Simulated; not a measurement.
# Al8Eu4, PBE: a self-consistent calculation at fixed positions

Program: an electronic-structure code (development build), plane waves with its own PAW datasets. The cell is strained, with displaced atoms. It was generated, and needn't be a real material.

## Input

Lengths are in Å, energies in eV and positions fractional. Keys for the starting density, mixing and convergence are left out.

```yaml
crystal:
  lattice:
    - [-4.218859, 7.690102, 4.120665]
    - [4.119597, 0.150523, 3.720357]
    - [4.228289, 3.828851, 0.041831]
  atoms:
    - { symbol: Al, position: [0.278906, 0.869458, 0.639975] }
    - { symbol: Al, position: [0.808272, 0.434046, 0.585411] }
    - { symbol: Al, position: [0.071183, 0.697525, 0.60937] }
    - { symbol: Al, position: [0.561659, 0.1222, 0.681015] }
    - { symbol: Al, position: [0.343273, 0.003932, 0.081905] }
    - { symbol: Al, position: [0.763049, 0.396041, 0.179124] }
    - { symbol: Al, position: [0.312555, 0.466654, 0.599846] }
    - { symbol: Al, position: [0.795813, 0.939654, 0.563098] }
    - { symbol: Eu, position: [0.018495, 0.023154, 0.984034] }
    - { symbol: Eu, position: [0.47455, 0.500106, 0.968097] }
    - { symbol: Eu, position: [0.152947, 0.375876, 0.214598] }
    - { symbol: Eu, position: [0.579064, 0.905097, 0.265858] }
kpoints:
  mp_grid: { grid: [2, 4, 4], shift: [0.5, 0.0, 0.0] }
magnetization:
  spin_polarized: false
scf:
  occupations: { method: fermi_dirac }
  lower_state_search: "off"
hamiltonian:
  pseudopotentials: { kind: paw }
  xc: pbe
basis:
  ecutwfc: 420
```

## Result

- Free energy: -39340.9929 eV per cell, -3278.4161 eV per atom (its zero depends on the PAW datasets)
- Energy extrapolated to zero smearing: -39339.5704 eV per cell
- Valence electrons: 92
- k-points at the start of the run: 16
- Spin: not polarised

Electrons near each atom are the smooth valence density's integral over a sphere (radii in Å: Al 1.40, Eu 1.40). The spheres may overlap, only waves up to 11 Å⁻¹ are summed, and the values aren't ionic charges.

| Atom | Electrons |
|---|---|
| Al 1 | 2.49 |
| Al 2 | 2.08 |
| Al 3 | 2.25 |
| Al 4 | 2.30 |
| Al 5 | 2.46 |
| Al 6 | 2.22 |
| Al 7 | 2.37 |
| Al 8 | 2.22 |
| Eu 9 | 14.81 |
| Eu 10 | 15.06 |
| Eu 11 | 14.96 |
| Eu 12 | 15.02 |

Long-wave Fourier components of the smooth valence density, as its integral over the cell times exp(-iG·r), in electrons:

| h k l | d, Å | Re | Im |
|---|---|---|---|
| 1 0 0 | 9.325 | -5.89 | -9.58 |
| 0 1 1 | 4.960 | -4.97 | -8.84 |
| 2 0 0 | 4.663 | 22.4 | -19.0 |
| 1 1 1 | 4.589 | 19.4 | 24.5 |
| 1 0 1 | 4.567 | -0.63 | -4.52 |
| 0 0 1 | 4.499 | 22.1 | -17.7 |
| 0 1 0 | 4.482 | 1.89 | -3.48 |
| 1 -1 0 | 4.344 | 16.6 | 22.6 |
| 1 -1 -1 | 4.196 | 3.75 | -3.25 |
| 2 0 1 | 3.793 | 1.55 | 0.65 |
| 1 1 0 | 3.792 | 0.16 | 0.29 |
| 1 0 -1 | 3.680 | 3.83 | -8.48 |
| 2 1 1 | 3.596 | 6.27 | -10.4 |
| 2 -1 0 | 3.553 | 10.7 | -11.1 |

This state isn't known to be the ground state.
